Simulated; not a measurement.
# SrSb3PrCsFe2O5, PBE: a self-consistent calculation at fixed positions

Program: an electronic-structure code (development build), plane waves with its own PAW datasets. The cell is a stack of two films. It was generated, and needn't be a real material.

## Input

Lengths are in Å, energies in eV and positions fractional. Keys for the starting density, mixing and convergence are left out.

```yaml
crystal:
  lattice:
    - [4.502639, -0.019679, -0.013063]
    - [-0.032468, 7.567829, 0.047651]
    - [-0.0236, 0.052177, 8.40048]
  atoms:
    - { symbol: Sr, position: [0.174927, 0.868576, 0.110592] }
    - { symbol: Sb, position: [0.69485, 0.114277, 0.307072] }
    - { symbol: Sb, position: [0.124358, 0.342261, 0.117156] }
    - { symbol: Sb, position: [0.686903, 0.598356, 0.28969] }
    - { symbol: Pr, position: [0.669844, 0.051473, 0.859221] }
    - { symbol: Cs, position: [0.695608, 0.557849, 0.842828] }
    - { symbol: Fe, position: [0.147574, 0.839343, 0.61269] }
    - { symbol: Fe, position: [0.150016, 0.302736, 0.607306] }
    - { symbol: O, position: [0.144181, 0.535023, 0.591742] }
    - { symbol: O, position: [0.679499, 0.859799, 0.61807] }
    - { symbol: O, position: [0.686275, 0.223812, 0.610018] }
    - { symbol: O, position: [0.139191, 0.875286, 0.818297] }
    - { symbol: O, position: [0.185831, 0.240807, 0.882572] }
kpoints:
  mp_grid: { grid: [4, 3, 2], shift: [0.5, 0.5, 0.0] }
magnetization:
  spin_polarized: false
scf:
  occupations: { method: fermi_dirac }
  lower_state_search: "off"
hamiltonian:
  pseudopotentials: { kind: paw }
  xc: pbe
basis:
  ecutwfc: 420
```

## Result

- Free energy: -47395.8514 eV per cell, -3645.8347 eV per atom (its zero depends on the PAW datasets)
- Energy extrapolated to zero smearing: -47395.3760 eV per cell
- Valence electrons: 139
- k-points at the start of the run: 12
- Spin: not polarised

Electrons near each atom are the smooth valence density's integral over a sphere (radii in Å: Sr 1.40, Sb 1.40, Pr 1.40, Cs 1.40, Fe 1.40, O 0.95). The spheres may overlap, only waves up to 11 Å⁻¹ are summed, and the values aren't ionic charges.

| Atom | Electrons |
|---|---|
| Sr 1 | 8.11 |
| Sb 2 | 12.89 |
| Sb 3 | 13.01 |
| Sb 4 | 12.92 |
| Pr 5 | 10.35 |
| Cs 6 | 6.73 |
| Fe 7 | 15.65 |
| Fe 8 | 15.56 |
| O 9 | 5.51 |
| O 10 | 5.46 |
| O 11 | 5.46 |
| O 12 | 5.67 |
| O 13 | 5.55 |

Long-wave Fourier components of the smooth valence density, as its integral over the cell times exp(-iG·r), in electrons:

| h k l | d, Å | Re | Im |
|---|---|---|---|
| 0 0 1 | 8.400 | -10.3 | 13.4 |
| 0 1 0 | 7.567 | 7.57 | -10.1 |
| 0 1 1 | 5.657 | -1.24 | 6.32 |
| 0 1 -1 | 5.588 | 4.65 | -14.7 |
| 1 0 0 | 4.503 | 17.3 | -5.03 |
| 0 0 2 | 4.200 | -14.1 | -24.2 |
| 1 0 -1 | 3.978 | -19.3 | -11.5 |
| 1 0 1 | 3.959 | 16.2 | 7.52 |
| 1 -1 0 | 3.884 | -2.30 | 7.81 |
| 1 1 0 | 3.855 | -6.36 | 1.77 |
| 0 2 0 | 3.784 | -12.1 | 12.5 |
| 0 1 2 | 3.692 | -2.54 | 2.40 |
| 0 1 -2 | 3.653 | -1.13 | -11.0 |
| 1 -1 -1 | 3.541 | 3.36 | 0.56 |

This state isn't known to be the ground state.
